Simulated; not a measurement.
# O6Ti2Co2, PBE: a self-consistent calculation at fixed positions

Program: an electronic-structure code (development build), plane waves with its own PAW datasets. The cell is disordered. It was generated, and needn't be a real material.

## Input

Lengths are in Å, energies in eV and positions fractional. Keys for the starting density, mixing and convergence are left out.

```yaml
crystal:
  lattice:
    - [6.088622, -0.392824, 0.61588]
    - [-0.823611, 4.651676, 0.606552]
    - [0.790519, 0.581602, 4.1193]
  atoms:
    - { symbol: O, position: [0.806188, 0.484593, 0.623491] }
    - { symbol: O, position: [0.548205, 0.262, 0.227584] }
    - { symbol: O, position: [0.881009, 0.158462, 0.684613] }
    - { symbol: O, position: [0.275479, 0.692545, 0.531389] }
    - { symbol: O, position: [0.411881, 0.109102, 0.668655] }
    - { symbol: O, position: [0.648771, 0.005884, 0.056578] }
    - { symbol: Ti, position: [0.964897, 0.793428, 0.02376] }
    - { symbol: Ti, position: [0.408091, 0.636459, 0.982075] }
    - { symbol: Co, position: [0.88471, 0.249812, 0.200662] }
    - { symbol: Co, position: [0.188464, 0.077571, 0.36968] }
kpoints:
  mp_grid: { grid: [3, 4, 5], shift: [0.0, 0.5, 0.5] }
magnetization:
  spin_polarized: false
scf:
  occupations: { method: fermi_dirac }
  lower_state_search: "off"
hamiltonian:
  pseudopotentials: { kind: paw }
  xc: pbe
basis:
  ecutwfc: 420
```

## Result

- Free energy: -18641.3014 eV per cell, -1864.1301 eV per atom (its zero depends on the PAW datasets)
- Energy extrapolated to zero smearing: -18641.1401 eV per cell
- Valence electrons: 94
- k-points at the start of the run: 30
- Spin: not polarised

Electrons near each atom are the smooth valence density's integral over a sphere (radii in Å: O 0.95, Ti 1.40, Co 1.39). The spheres may overlap, only waves up to 11 Å⁻¹ are summed, and the values aren't ionic charges.

| Atom | Electrons |
|---|---|
| O 1 | 5.44 |
| O 2 | 5.53 |
| O 3 | 5.55 |
| O 4 | 5.50 |
| O 5 | 5.44 |
| O 6 | 5.58 |
| Ti 7 | 10.80 |
| Ti 8 | 10.63 |
| Co 9 | 16.97 |
| Co 10 | 16.83 |

Long-wave Fourier components of the smooth valence density, as the integral over the cell of the density times exp(-iG·r), in electrons:

| h k l | d, Å | Re | Im |
|---|---|---|---|
| 1 0 0 | 5.621 | 10.7 | -0.93 |
| 0 1 0 | 4.423 | 13.8 | -14.2 |
| 1 -1 0 | 4.136 | -6.50 | -0.37 |
| 0 0 1 | 3.878 | 4.08 | -17.1 |
| 1 0 1 | 3.868 | -2.53 | 4.54 |
| 0 1 1 | 3.492 | -20.4 | 2.93 |
| 1 1 1 | 3.062 | -2.88 | 10.1 |
| 1 1 0 | 3.055 | 16.7 | -12.9 |
| 1 -1 -1 | 2.879 | -1.93 | 14.1 |
| 2 0 0 | 2.811 | -0.91 | 18.1 |
| 2 -1 0 | 2.784 | -5.66 | -14.8 |
| 1 -1 1 | 2.781 | -0.78 | 10.5 |
| 1 0 -1 | 2.779 | -1.99 | 20.7 |
| 2 0 1 | 2.768 | 11.8 | 7.98 |

This state isn't known to be the ground state. Spin polarisation was switched off, and a magnetic state may lie much lower.
